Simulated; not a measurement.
# TbNaS2, PBE: a self-consistent calculation at fixed positions

Program: an electronic-structure code (development build), plane waves with its own PAW datasets. The cell is a known structure type with other elements put in, then strained and with its atoms displaced. It was generated, and needn't be a real material.

## Input

Lengths are in Å, energies in eV and positions fractional. Keys for the starting density, mixing and convergence are left out.

```yaml
crystal:
  lattice:
    - [1.83077, 3.172747, -0.000256]
    - [-1.831379, 3.173098, 0.001081]
    - [-1.833819, 1.058755, 7.24307]
  atoms:
    - { symbol: Tb, position: [0.966268, 0.002754, 0.988934] }
    - { symbol: Na, position: [0.481659, 0.013634, 0.48783] }
    - { symbol: S, position: [0.27815, 0.456509, 0.821888] }
    - { symbol: S, position: [0.712781, 0.513661, 0.187333] }
kpoints:
  mp_grid: { grid: [6, 6, 3], shift: [0.0, 0.0, 0.0] }
magnetization:
  spin_polarized: false
scf:
  occupations: { method: fermi_dirac }
  lower_state_search: "off"
hamiltonian:
  pseudopotentials: { kind: paw }
  xc: pbe
basis:
  ecutwfc: 420
```

## Result

- Free energy: -13234.3463 eV per cell, -3308.5866 eV per atom (its zero depends on the PAW datasets)
- Energy extrapolated to zero smearing: -13234.0172 eV per cell
- Valence electrons: 40
- k-points at the start of the run: 56
- Spin: not polarised

Electrons near each atom are the smooth valence density's integral over a sphere (radii in Å: Tb 1.40, Na 1.40, S 1.32). The spheres may overlap, only waves up to 11 Å⁻¹ are summed, and the values aren't ionic charges.

| Atom | Electrons |
|---|---|
| Tb 1 | 17.40 |
| Na 2 | 8.18 |
| S 3 | 5.65 |
| S 4 | 5.50 |

Long-wave Fourier components of the smooth valence density, as its integral over the cell times exp(-iG·r), in electrons:

| h k l | d, Å | Re | Im |
|---|---|---|---|
| 0 0 1 | 7.242 | 13.2 | 0.41 |
| 0 0 2 | 3.621 | 15.4 | 3.22 |
| 1 1 0 | 3.139 | 5.20 | 2.17 |
| 0 1 1 | 3.139 | 3.83 | 0.59 |
| 1 0 0 | 3.138 | 3.83 | 1.73 |
| 1 1 1 | 3.046 | 13.1 | 3.34 |
| 1 0 -1 | 3.045 | 13.0 | 1.63 |
| 0 1 0 | 3.044 | 13.1 | -1.30 |
| 0 1 2 | 2.740 | 20.6 | 1.86 |
| 1 1 -1 | 2.739 | 21.3 | 1.68 |
| 1 0 1 | 2.738 | 20.3 | 4.19 |
| 1 1 2 | 2.563 | 0.55 | 2.03 |
| 1 0 -2 | 2.562 | 1.64 | 0.79 |
| 0 1 -1 | 2.561 | 1.82 | -0.15 |

This state isn't known to be the ground state.
